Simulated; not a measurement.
# PdNaBa4O8, a composed functional: a self-consistent calculation at fixed positions

Program: an electronic-structure code (development build), plane waves with its own PAW datasets. The cell is a slab in vacuum. It was generated, and needn't be a real material.

## Input

Lengths are in Å, energies in eV and positions fractional. Keys for the starting density, mixing and convergence are left out.

```yaml
crystal:
  lattice:
    - [5.802012, 0.0, 0.0]
    - [2.896919, -8.065951, 0.0]
    - [0.0, 0.0, 17.080756]
  atoms:
    - { symbol: Pd, position: [0.964064, 0.060282, 0.07479] }
    - { symbol: Na, position: [0.408781, 0.183898, 0.231274] }
    - { symbol: Ba, position: [0.573536, 0.851822, 0.112921] }
    - { symbol: Ba, position: [0.013576, 0.974103, 0.268167] }
    - { symbol: Ba, position: [0.367174, 0.264026, 0.038626] }
    - { symbol: Ba, position: [0.803472, 0.387423, 0.196287] }
    - { symbol: O, position: [0.279781, 0.441432, 0.185095] }
    - { symbol: O, position: [0.537313, 0.918516, 0.279044] }
    - { symbol: O, position: [0.191938, 0.606251, 0.157301] }
    - { symbol: O, position: [0.622749, 0.752081, 0.305319] }
    - { symbol: O, position: [0.173489, 0.116726, 0.150059] }
    - { symbol: O, position: [0.232515, 0.001994, 0.004765] }
    - { symbol: O, position: [0.772125, 0.000549, 0.002363] }
    - { symbol: O, position: [0.70744, 0.112545, 0.148859] }
kpoints:
  mp_grid: { grid: [4, 3, 1], shift: [0.0, 0.0, 0.0] }
magnetization:
  spin_polarized: false
scf:
  occupations: { method: fermi_dirac }
  lower_state_search: "off"
hamiltonian:
  pseudopotentials: { kind: paw }
  xc: { exchange: { rpw86: 0.89, rpbe: 0.11 }, correlation: pbe }
basis:
  ecutwfc: 420
```

## Result

- Free energy: -37089.6467 eV per cell, -2649.2605 eV per atom (its zero depends on the PAW datasets)
- Energy extrapolated to zero smearing: -37089.4813 eV per cell
- Valence electrons: 115
- k-points at the start of the run: 7
- Spin: not polarised

Electrons near each atom are the smooth valence density's integral over a sphere (radii in Å: Pd 1.40, Na 1.40, Ba 1.40, O 0.95). The spheres may overlap, only waves up to 11 Å⁻¹ are summed, and the values aren't ionic charges.

| Atom | Electrons |
|---|---|
| Pd 1 | 18.27 |
| Na 2 | 8.63 |
| Ba 3 | 7.37 |
| Ba 4 | 7.34 |
| Ba 5 | 7.37 |
| Ba 6 | 7.35 |
| O 7 | 5.71 |
| O 8 | 5.69 |
| O 9 | 5.62 |
| O 10 | 5.61 |
| O 11 | 5.71 |
| O 12 | 5.58 |
| O 13 | 5.59 |
| O 14 | 5.74 |

Long-wave Fourier components of the smooth valence density, as its integral over the cell times exp(-iG·r), in electrons:

| h k l | d, Å | Re | Im |
|---|---|---|---|
| 0 0 1 | 17.081 | 57.1 | -75.6 |
| 0 0 2 | 8.540 | -12.5 | -46.9 |
| 0 1 0 | 8.066 | 41.2 | -16.8 |
| 0 1 1 | 7.294 | 17.4 | -35.9 |
| 0 1 -1 | 7.294 | 34.4 | 1.71 |
| 0 1 2 | 5.864 | -4.96 | -14.4 |
| 0 1 -2 | 5.864 | 30.4 | 6.61 |
| 0 0 3 | 5.694 | -5.10 | -3.95 |
| 1 0 0 | 5.460 | 0.61 | -2.24 |
| 1 1 0 | 5.459 | 0.70 | 3.17 |
| 1 0 1 | 5.201 | 7.92 | -0.48 |
| 1 0 -1 | 5.201 | 9.81 | -8.02 |
| 1 1 1 | 5.200 | 9.94 | 9.02 |
| 1 1 -1 | 5.200 | 7.65 | 1.66 |

This state isn't known to be the ground state.
